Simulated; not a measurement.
# AsYb, PBE: a self-consistent calculation at fixed positions

Program: an electronic-structure code (development build), plane waves with its own PAW datasets. The cell is a known structure type with other elements put in, then strained and with its atoms displaced. It was generated, and needn't be a real material.

## Input

Lengths are in Å, energies in eV and positions fractional. Keys for the starting density, mixing and convergence are left out.

```yaml
crystal:
  lattice:
    - [-0.003038, 2.824185, 2.823127]
    - [2.821067, -0.002108, 2.822197]
    - [2.82255, 2.824738, -0.003591]
  atoms:
    - { symbol: As, position: [0.992595, 0.041989, 0.945302] }
    - { symbol: Yb, position: [0.532512, 0.594502, 0.42765] }
kpoints:
  mp_grid: { grid: [6, 6, 6], shift: [0.5, 0.5, 0.5] }
magnetization:
  spin_polarized: false
scf:
  occupations: { method: fermi_dirac }
  lower_state_search: "off"
hamiltonian:
  pseudopotentials: { kind: paw }
  xc: pbe
basis:
  ecutwfc: 420
```

## Result

- Free energy: -18653.1380 eV per cell, -9326.5690 eV per atom (its zero depends on the PAW datasets)
- Energy extrapolated to zero smearing: -18653.0695 eV per cell
- Valence electrons: 39
- k-points at the start of the run: 108
- Spin: not polarised

Electrons near each atom are the smooth valence density's integral over a sphere (radii in Å: As 1.40, Yb 1.40). The spheres may overlap, only waves up to 11 Å⁻¹ are summed, and the values aren't ionic charges.

| Atom | Electrons |
|---|---|
| As 1 | 14.28 |
| Yb 2 | 22.14 |

Long-wave Fourier components of the smooth valence density, as its integral over the cell times exp(-iG·r), in electrons:

| h k l | d, Å | Re | Im |
|---|---|---|---|
| 0 0 1 | 3.264 | -5.39 | -3.96 |
| 1 0 0 | 3.263 | -6.16 | 4.00 |
| 0 1 0 | 3.261 | -3.93 | 6.85 |
| 1 1 1 | 3.258 | -5.58 | 7.16 |
| 1 0 1 | 2.825 | 24.3 | 7.60 |
| 1 1 0 | 2.825 | 20.5 | -13.4 |
| 0 1 1 | 2.823 | 25.3 | -1.41 |
| 0 1 -1 | 1.998 | 11.7 | -14.3 |
| 1 0 -1 | 1.998 | 16.1 | -9.32 |
| 1 -1 0 | 1.998 | 17.7 | 6.66 |
| 2 1 1 | 1.997 | 17.1 | -4.93 |
| 1 1 2 | 1.997 | 18.1 | 4.53 |
| 1 2 1 | 1.995 | 14.0 | -10.5 |
| 1 1 -1 | 1.704 | 1.96 | 6.10 |

This state isn't known to be the ground state.
